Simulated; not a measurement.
# Hf2I6Pt, r2SCAN: a self-consistent calculation at fixed positions

Program: an electronic-structure code (development build), plane waves with its own PAW datasets. The cell is a known structure type with other elements put in, then strained and with its atoms displaced. It was generated, and needn't be a real material.

## Input

Lengths are in Å, energies in eV and positions fractional. Keys for the starting density, mixing and convergence are left out.

```yaml
crystal:
  lattice:
    - [0.082805, 5.475491, 5.379864]
    - [5.35905, 0.128453, 5.334216]
    - [5.420915, 5.491708, 0.066588]
  atoms:
    - { symbol: Hf, position: [0.242329, 0.239936, 0.262034] }
    - { symbol: Hf, position: [0.722241, 0.723247, 0.788362] }
    - { symbol: I, position: [0.231954, 0.242499, 0.751814] }
    - { symbol: I, position: [0.745184, 0.766722, 0.234611] }
    - { symbol: I, position: [0.781055, 0.244807, 0.221521] }
    - { symbol: I, position: [0.255645, 0.764038, 0.734676] }
    - { symbol: I, position: [0.219154, 0.77114, 0.256508] }
    - { symbol: I, position: [0.772916, 0.254454, 0.728393] }
    - { symbol: Pt, position: [0.988108, 0.013038, 0.993654] }
kpoints:
  mp_grid: { grid: [3, 3, 3], shift: [0.5, 0.5, 0.5] }
magnetization:
  spin_polarized: false
scf:
  occupations: { method: gaussian, width: 0.1574 }
  lower_state_search: "off"
hamiltonian:
  pseudopotentials: { kind: paw }
  xc: r2scan
basis:
  ecutwfc: 500
```

## Result

- Free energy: -89164.8945 eV per cell, -9907.2105 eV per atom (its zero depends on the PAW datasets)
- Energy extrapolated to zero smearing: -89164.8113 eV per cell
- Valence electrons: 172
- k-points at the start of the run: 14
- Spin: not polarised

Electrons near each atom are the smooth valence density's integral over a sphere (radii in Å: Hf 1.40, I 1.40, Pt 1.40). The spheres may overlap, only waves up to 11 Å⁻¹ are summed, and the values aren't ionic charges.

| Atom | Electrons |
|---|---|
| Hf 1 | 23.41 |
| Hf 2 | 23.41 |
| I 3 | 15.12 |
| I 4 | 15.08 |
| I 5 | 15.16 |
| I 6 | 15.06 |
| I 7 | 15.07 |
| I 8 | 15.09 |
| Pt 9 | 17.34 |

Long-wave Fourier components of the smooth valence density, as its integral over the cell times exp(-iG·r), in electrons:

| h k l | d, Å | Re | Im |
|---|---|---|---|
| 1 1 1 | 6.299 | 20.7 | 0.78 |
| 0 0 1 | 6.196 | 19.7 | 0.17 |
| 1 0 0 | 6.172 | 21.3 | 0.76 |
| 0 1 0 | 6.103 | 18.8 | -1.78 |
| 1 0 1 | 5.417 | -1.07 | 5.67 |
| 0 1 1 | 5.347 | -0.91 | -2.36 |
| 1 1 0 | 5.323 | 0.17 | -16.8 |
| 1 1 2 | 3.857 | 28.0 | -3.65 |
| 2 1 1 | 3.837 | 27.8 | 1.36 |
| 1 2 1 | 3.779 | 27.3 | 3.87 |
| 1 0 -1 | 3.766 | 26.3 | 15.5 |
| 0 1 -1 | 3.758 | 26.1 | 9.71 |
| 1 -1 0 | 3.756 | 28.6 | 3.83 |
| 2 1 2 | 3.302 | 9.56 | 1.84 |

This state isn't known to be the ground state.
